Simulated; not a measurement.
# Rh6Eu2B2, PBE: a self-consistent calculation at fixed positions

Program: an electronic-structure code (development build), plane waves with its own PAW datasets. The cell is disordered. It was generated, and needn't be a real material.

## Input

Lengths are in Å, energies in eV and positions fractional. Keys for the starting density, mixing and convergence are left out.

```yaml
crystal:
  lattice:
    - [5.943086, 0.271453, 0.995356]
    - [0.492084, 5.520601, -0.328999]
    - [0.27013, -1.34959, 5.06089]
  atoms:
    - { symbol: Rh, position: [0.883832, 0.226754, 0.527881] }
    - { symbol: Rh, position: [0.123994, 0.051928, 0.786521] }
    - { symbol: Rh, position: [0.025791, 0.617535, 0.749901] }
    - { symbol: Rh, position: [0.740064, 0.180889, 0.114835] }
    - { symbol: Rh, position: [0.44796, 0.99792, 0.350987] }
    - { symbol: Rh, position: [0.386358, 0.364303, 0.768812] }
    - { symbol: Eu, position: [0.114666, 0.712363, 0.264901] }
    - { symbol: Eu, position: [0.565846, 0.807862, 0.756352] }
    - { symbol: B, position: [0.672468, 0.457274, 0.928486] }
    - { symbol: B, position: [0.757607, 0.74051, 0.118655] }
kpoints:
  mp_grid: { grid: [3, 4, 4], shift: [0.0, 0.5, 0.5] }
magnetization:
  spin_polarized: false
scf:
  occupations: { method: fermi_dirac }
  lower_state_search: "off"
hamiltonian:
  pseudopotentials: { kind: paw }
  xc: pbe
basis:
  ecutwfc: 420
```

## Result

- Free energy: -56247.9913 eV per cell, -5624.7991 eV per atom (its zero depends on the PAW datasets)
- Energy extrapolated to zero smearing: -56247.2159 eV per cell
- Valence electrons: 142
- k-points at the start of the run: 24
- Spin: not polarised

Electrons near each atom are the smooth valence density's integral over a sphere (radii in Å: Rh 1.40, Eu 1.40, B 1.15). The spheres may overlap, only waves up to 11 Å⁻¹ are summed, and the values aren't ionic charges.

| Atom | Electrons |
|---|---|
| Rh 1 | 16.48 |
| Rh 2 | 16.54 |
| Rh 3 | 16.64 |
| Rh 4 | 16.50 |
| Rh 5 | 16.60 |
| Rh 6 | 16.59 |
| Eu 7 | 15.07 |
| Eu 8 | 15.05 |
| B 9 | 3.12 |
| B 10 | 3.06 |

Long-wave Fourier components of the smooth valence density, as its integral over the cell times exp(-iG·r), in electrons:

| h k l | d, Å | Re | Im |
|---|---|---|---|
| 1 0 0 | 5.796 | 6.70 | -1.69 |
| 0 1 0 | 5.178 | 15.4 | -5.21 |
| 0 0 1 | 4.830 | -3.80 | 23.1 |
| 0 1 -1 | 4.352 | -6.94 | 16.1 |
| 1 1 0 | 4.306 | 3.62 | 5.87 |
| 1 0 1 | 4.274 | 7.14 | 8.52 |
| 1 -1 1 | 3.585 | 6.18 | 30.2 |
| 1 -1 0 | 3.532 | -23.0 | -0.07 |
| 1 1 -1 | 3.384 | -3.04 | 19.8 |
| 1 0 -1 | 3.324 | -13.4 | 0.05 |
| 1 1 1 | 3.067 | 13.1 | 1.56 |
| 0 1 1 | 3.050 | -2.96 | -9.85 |
| 2 0 0 | 2.898 | 16.1 | -5.13 |
| 2 0 1 | 2.815 | -10.9 | 1.08 |

This state isn't known to be the ground state.
